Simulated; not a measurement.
# Ni8Bi8, PBE: a self-consistent calculation at fixed positions

Program: an electronic-structure code (development build), plane waves with its own PAW datasets. The cell is a known structure type with other elements put in, at an estimated volume. It was generated, and needn't be a real material.

## Input

Lengths are in Å, energies in eV and positions fractional. Keys for the starting density, mixing and convergence are left out.

```yaml
crystal:
  lattice:
    - [4.245928, 3.512509, 0.0]
    - [4.245928, -3.512509, 0.0]
    - [0.0, 0.0, -10.398549]
  atoms:
    - { symbol: Ni, position: [0.108, 0.892, 0.725] }
    - { symbol: Ni, position: [0.892, 0.108, 0.225] }
    - { symbol: Ni, position: [0.65, 0.35, 0.725] }
    - { symbol: Ni, position: [0.35, 0.65, 0.225] }
    - { symbol: Ni, position: [0.399, 0.149, 0.553] }
    - { symbol: Ni, position: [0.601, 0.851, 0.053] }
    - { symbol: Ni, position: [0.851, 0.601, 0.553] }
    - { symbol: Ni, position: [0.149, 0.399, 0.053] }
    - { symbol: Bi, position: [0.108, 0.892, 0.0] }
    - { symbol: Bi, position: [0.892, 0.108, 0.5] }
    - { symbol: Bi, position: [0.65, 0.35, 0.0] }
    - { symbol: Bi, position: [0.35, 0.65, 0.5] }
    - { symbol: Bi, position: [0.399, 0.149, 0.278] }
    - { symbol: Bi, position: [0.601, 0.851, 0.778] }
    - { symbol: Bi, position: [0.851, 0.601, 0.278] }
    - { symbol: Bi, position: [0.149, 0.399, 0.778] }
kpoints:
  mp_grid: { grid: [4, 4, 2], shift: [0.5, 0.5, 0.0] }
magnetization:
  spin_polarized: false
scf:
  occupations: { method: fermi_dirac, width: 0.0308 }
  lower_state_search: "off"
hamiltonian:
  pseudopotentials: { kind: paw }
  xc: pbe
basis:
  ecutwfc: 420
```

## Result

- Free energy: -145888.4964 eV per cell, -9118.0310 eV per atom (its zero depends on the PAW datasets)
- Energy extrapolated to zero smearing: -145888.4817 eV per cell
- Valence electrons: 264
- k-points at the start of the run: 12
- Spin: not polarised

Electrons near each atom are the smooth valence density's integral over a sphere (radii in Å: Ni 1.38, Bi 1.40). The spheres may overlap, only waves up to 11 Å⁻¹ are summed, and the values aren't ionic charges.

| Atom | Electrons |
|---|---|
| Ni 1 | 17.54 |
| Ni 2 | 17.54 |
| Ni 3 | 17.56 |
| Ni 4 | 17.56 |
| Ni 5 | 17.51 |
| Ni 6 | 17.51 |
| Ni 7 | 17.51 |
| Ni 8 | 17.51 |
| Bi 9 | 12.86 |
| Bi 10 | 12.86 |
| Bi 11 | 12.84 |
| Bi 12 | 12.84 |
| Bi 13 | 12.83 |
| Bi 14 | 12.83 |
| Bi 15 | 12.83 |
| Bi 16 | 12.83 |

Long-wave Fourier components of the smooth valence density, as its integral over the cell times exp(-iG·r), in electrons:

| h k l | d, Å | Re | Im |
|---|---|---|---|
| 0 1 0 | 5.413 | -1.26 | 0.00 |
| 1 0 0 | 5.413 | -1.26 | 0.00 |
| 0 0 2 | 5.199 | -7.84 | -44.1 |
| 0 1 1 | 4.801 | 3.23 | 4.09 |
| 0 1 -1 | 4.801 | -3.23 | 4.09 |
| 1 0 1 | 4.801 | -3.23 | -4.09 |
| 1 0 -1 | 4.801 | 3.23 | -4.09 |
| 1 1 0 | 4.246 | 4.72 | 0.00 |
| 0 1 2 | 3.750 | -2.87 | 0.77 |
| 0 1 -2 | 3.750 | -2.87 | -0.77 |
| 1 0 2 | 3.750 | -2.87 | 0.77 |
| 1 0 -2 | 3.750 | -2.87 | -0.77 |
| 1 -1 0 | 3.513 | -4.63 | 0.00 |
| 1 -1 1 | 3.328 | 38.7 | 35.0 |

This state isn't known to be the ground state.
